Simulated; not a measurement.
# Ho4Au4Ge4, a composed functional: a self-consistent calculation at fixed positions

Program: an electronic-structure code (development build), plane waves with its own PAW datasets. The cell is a slab in vacuum. It was generated, and needn't be a real material.

## Input

Lengths are in Å, energies in eV and positions fractional. Keys for the starting density, mixing and convergence are left out.

```yaml
crystal:
  lattice:
    - [4.310663, 0.0, 0.0]
    - [0.110599, -7.563003, 0.0]
    - [0.0, 0.0, 20.784257]
  atoms:
    - { symbol: Ho, position: [0.740294, 0.980957, 0.096191] }
    - { symbol: Ho, position: [0.229697, 0.970008, 0.288412] }
    - { symbol: Ho, position: [0.723947, 0.475778, 0.098472] }
    - { symbol: Ho, position: [0.25766, 0.475282, 0.290689] }
    - { symbol: Au, position: [0.238371, 0.27685, 0.035082] }
    - { symbol: Au, position: [0.713956, 0.308804, 0.224902] }
    - { symbol: Au, position: [0.250517, 0.762552, 0.162627] }
    - { symbol: Au, position: [0.724936, 0.821095, 0.355608] }
    - { symbol: Ge, position: [0.237152, 0.703657, 0.035364] }
    - { symbol: Ge, position: [0.742008, 0.68994, 0.224123] }
    - { symbol: Ge, position: [0.259008, 0.202874, 0.167076] }
    - { symbol: Ge, position: [0.750927, 0.227902, 0.349328] }
kpoints:
  mp_grid: { grid: [4, 3, 1], shift: [0.5, 0.0, 0.0] }
magnetization:
  spin_polarized: false
scf:
  occupations: { method: fermi_dirac }
  lower_state_search: "off"
hamiltonian:
  pseudopotentials: { kind: paw }
  xc: { exchange: slater, correlation: vwn5 }
basis:
  ecutwfc: 420
```

## Result

- Free energy: -112724.1418 eV per cell, -9393.6785 eV per atom (its zero depends on the PAW datasets)
- Energy extrapolated to zero smearing: -112722.7124 eV per cell
- Valence electrons: 216
- k-points at the start of the run: 6
- Spin: not polarised

Electrons near each atom are the smooth valence density's integral over a sphere (radii in Å: Ho 1.40, Au 1.40, Ge 1.40). The spheres may overlap, only waves up to 11 Å⁻¹ are summed, and the values aren't ionic charges.

| Atom | Electrons |
|---|---|
| Ho 1 | 18.90 |
| Ho 2 | 18.99 |
| Ho 3 | 18.99 |
| Ho 4 | 19.01 |
| Au 5 | 17.76 |
| Au 6 | 18.06 |
| Au 7 | 18.00 |
| Au 8 | 17.78 |
| Ge 9 | 12.69 |
| Ge 10 | 13.01 |
| Ge 11 | 12.99 |
| Ge 12 | 12.72 |

Long-wave Fourier components of the smooth valence density, as its integral over the cell times exp(-iG·r), in electrons:

| h k l | d, Å | Re | Im |
|---|---|---|---|
| 0 0 1 | 20.784 | 57.9 | -158 |
| 0 0 2 | 10.392 | -46.7 | -39.4 |
| 0 1 0 | 7.563 | -3.29 | -1.12 |
| 0 1 1 | 7.107 | -9.81 | -4.21 |
| 0 1 -1 | 7.107 | -11.9 | -5.70 |
| 0 0 3 | 6.928 | 23.5 | -12.5 |
| 0 1 2 | 6.115 | -2.14 | 7.91 |
| 0 1 -2 | 6.115 | 2.00 | -12.3 |
| 0 0 4 | 5.196 | -6.59 | -48.3 |
| 0 1 3 | 5.109 | 6.42 | -12.4 |
| 0 1 -3 | 5.109 | -0.32 | 4.68 |
| 1 0 0 | 4.310 | -7.29 | -0.62 |
| 0 1 4 | 4.283 | -23.4 | -11.7 |
| 0 1 -4 | 4.283 | -15.5 | -8.70 |

This state isn't known to be the ground state.
